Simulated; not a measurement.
# CuNiTe2, BLYP: a self-consistent calculation at fixed positions

Program: an electronic-structure code (development build), plane waves with its own PAW datasets. The cell is a known structure type with other elements put in, at an estimated volume. It was generated, and needn't be a real material.

## Input

Lengths are in Å, energies in eV and positions fractional. Keys for the starting density, mixing and convergence are left out.

```yaml
crystal:
  lattice:
    - [4.174186, 0.0, 0.0]
    - [-2.087093, 3.614952, 0.0]
    - [0.0, 0.0, 5.294446]
  atoms:
    - { symbol: Cu, position: [0.0, 0.0, 0.0] }
    - { symbol: Ni, position: [0.0, 0.0, 0.5] }
    - { symbol: Te, position: [0.33333, 0.66667, 0.2703] }
    - { symbol: Te, position: [0.66667, 0.33333, 0.7297] }
kpoints:
  mp_grid: { grid: [5, 5, 4], shift: [0.0, 0.0, 0.0] }
magnetization:
  spin_polarized: false
scf:
  occupations: { method: fermi_dirac, width: 0.019 }
  lower_state_search: "off"
hamiltonian:
  pseudopotentials: { kind: paw }
  xc: blyp
basis:
  ecutwfc: 420
```

## Result

- Free energy: -26476.7942 eV per cell, -6619.1986 eV per atom (its zero depends on the PAW datasets)
- Energy extrapolated to zero smearing: -26476.7927 eV per cell
- Valence electrons: 69
- k-points at the start of the run: 17
- Spin: not polarised

Electrons near each atom are the smooth valence density's integral over a sphere (radii in Å: Cu 1.40, Ni 1.38, Te 1.40). The spheres may overlap, only waves up to 11 Å⁻¹ are summed, and the values aren't ionic charges.

| Atom | Electrons |
|---|---|
| Cu 1 | 18.53 |
| Ni 2 | 17.69 |
| Te 3 | 14.15 |
| Te 4 | 14.15 |

Long-wave Fourier components of the smooth valence density, as its integral over the cell times exp(-iG·r), in electrons:

| h k l | d, Å | Re | Im |
|---|---|---|---|
| 0 0 1 | 5.294 | -2.37 | 0.00 |
| 0 1 0 | 3.615 | 19.6 | 0.00 |
| 1 0 0 | 3.615 | 19.6 | 0.00 |
| 1 -1 0 | 3.615 | 19.6 | 0.00 |
| 0 1 1 | 2.985 | 18.2 | 0.00 |
| 0 1 -1 | 2.985 | -14.0 | 0.00 |
| 1 0 1 | 2.985 | -14.0 | 0.00 |
| 1 0 -1 | 2.985 | 18.2 | 0.00 |
| 1 -1 1 | 2.985 | 18.2 | 0.00 |
| 1 -1 -1 | 2.985 | -14.0 | 0.00 |
| 0 0 2 | 2.647 | 10.3 | 0.00 |
| 0 1 2 | 2.136 | 26.5 | 0.00 |
| 0 1 -2 | 2.136 | 32.2 | 0.00 |
| 1 0 2 | 2.136 | 32.2 | 0.00 |

This state isn't known to be the ground state.
